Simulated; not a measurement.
# Lu2Sr2Cu2Se5S, a composed functional: a self-consistent calculation at fixed positions

Program: an electronic-structure code (development build), plane waves with its own PAW datasets. The cell is a crystal's, with a point defect. It was generated, and needn't be a real material.

## Input

Lengths are in Å, energies in eV and positions fractional. Keys for the starting density, mixing and convergence are left out.

```yaml
crystal:
  lattice:
    - [4.022858, 0.035, 0.034719]
    - [1.953483, -6.430969, 0.042766]
    - [-0.088954, 0.039318, -10.145367]
  atoms:
    - { symbol: Lu, position: [0.003227, 0.00023, 0.006761] }
    - { symbol: Lu, position: [0.999791, 0.98387, 0.498801] }
    - { symbol: Sr, position: [0.770835, 0.500915, 0.752667] }
    - { symbol: Sr, position: [0.252925, 0.493197, 0.242376] }
    - { symbol: Cu, position: [0.46826, 0.047657, 0.749105] }
    - { symbol: Cu, position: [0.530878, 0.949995, 0.24401] }
    - { symbol: Se, position: [0.353141, 0.274636, 0.938688] }
    - { symbol: S, position: [0.642128, 0.720051, 0.431891] }
    - { symbol: Se, position: [0.639274, 0.729176, 0.063909] }
    - { symbol: Se, position: [0.35846, 0.251327, 0.567497] }
    - { symbol: Se, position: [0.087643, 0.836751, 0.748565] }
    - { symbol: Se, position: [0.917271, 0.147861, 0.247585] }
kpoints:
  mp_grid: { grid: [5, 3, 2], shift: [0.5, 0.5, 0.0] }
magnetization:
  spin_polarized: false
scf:
  occupations: { method: fermi_dirac }
  lower_state_search: "off"
hamiltonian:
  pseudopotentials: { kind: paw }
  xc: { exchange: slater, correlation: pbe }
basis:
  ecutwfc: 420
```

## Result

- Free energy: -76267.9731 eV per cell, -6355.6644 eV per atom (its zero depends on the PAW datasets)
- Energy extrapolated to zero smearing: -76267.9726 eV per cell
- Valence electrons: 194
- k-points at the start of the run: 16
- Spin: not polarised

Electrons near each atom are the smooth valence density's integral over a sphere (radii in Å: Lu 1.40, Sr 1.40, Cu 1.40, Se 1.40, S 1.32). The spheres may overlap, only waves up to 11 Å⁻¹ are summed, and the values aren't ionic charges.

| Atom | Electrons |
|---|---|
| Lu 1 | 23.02 |
| Lu 2 | 22.96 |
| Sr 3 | 8.05 |
| Sr 4 | 8.03 |
| Cu 5 | 18.86 |
| Cu 6 | 18.86 |
| Se 7 | 15.12 |
| S 8 | 5.28 |
| Se 9 | 15.18 |
| Se 10 | 15.19 |
| Se 11 | 15.24 |
| Se 12 | 15.31 |

Long-wave Fourier components of the smooth valence density, as its integral over the cell times exp(-iG·r), in electrons:

| h k l | d, Å | Re | Im |
|---|---|---|---|
| 0 0 1 | 10.144 | 10.6 | 2.62 |
| 0 1 0 | 6.448 | 73.8 | -6.57 |
| 0 1 -1 | 5.461 | -7.82 | 8.19 |
| 0 1 1 | 5.422 | 2.66 | 4.35 |
| 0 0 2 | 5.072 | -1.80 | -11.3 |
| 0 1 -2 | 4.002 | -2.16 | -1.60 |
| 0 1 2 | 3.971 | 8.95 | -8.27 |
| 1 0 0 | 3.859 | 3.87 | -8.06 |
| 1 1 0 | 3.820 | -0.67 | 6.97 |
| 1 0 -1 | 3.624 | -25.1 | 7.70 |
| 1 1 -1 | 3.598 | 8.60 | -2.31 |
| 1 0 1 | 3.590 | 14.2 | 3.20 |
| 1 1 1 | 3.553 | -18.9 | -11.9 |
| 0 0 3 | 3.381 | 1.71 | 5.03 |

This state isn't known to be the ground state.
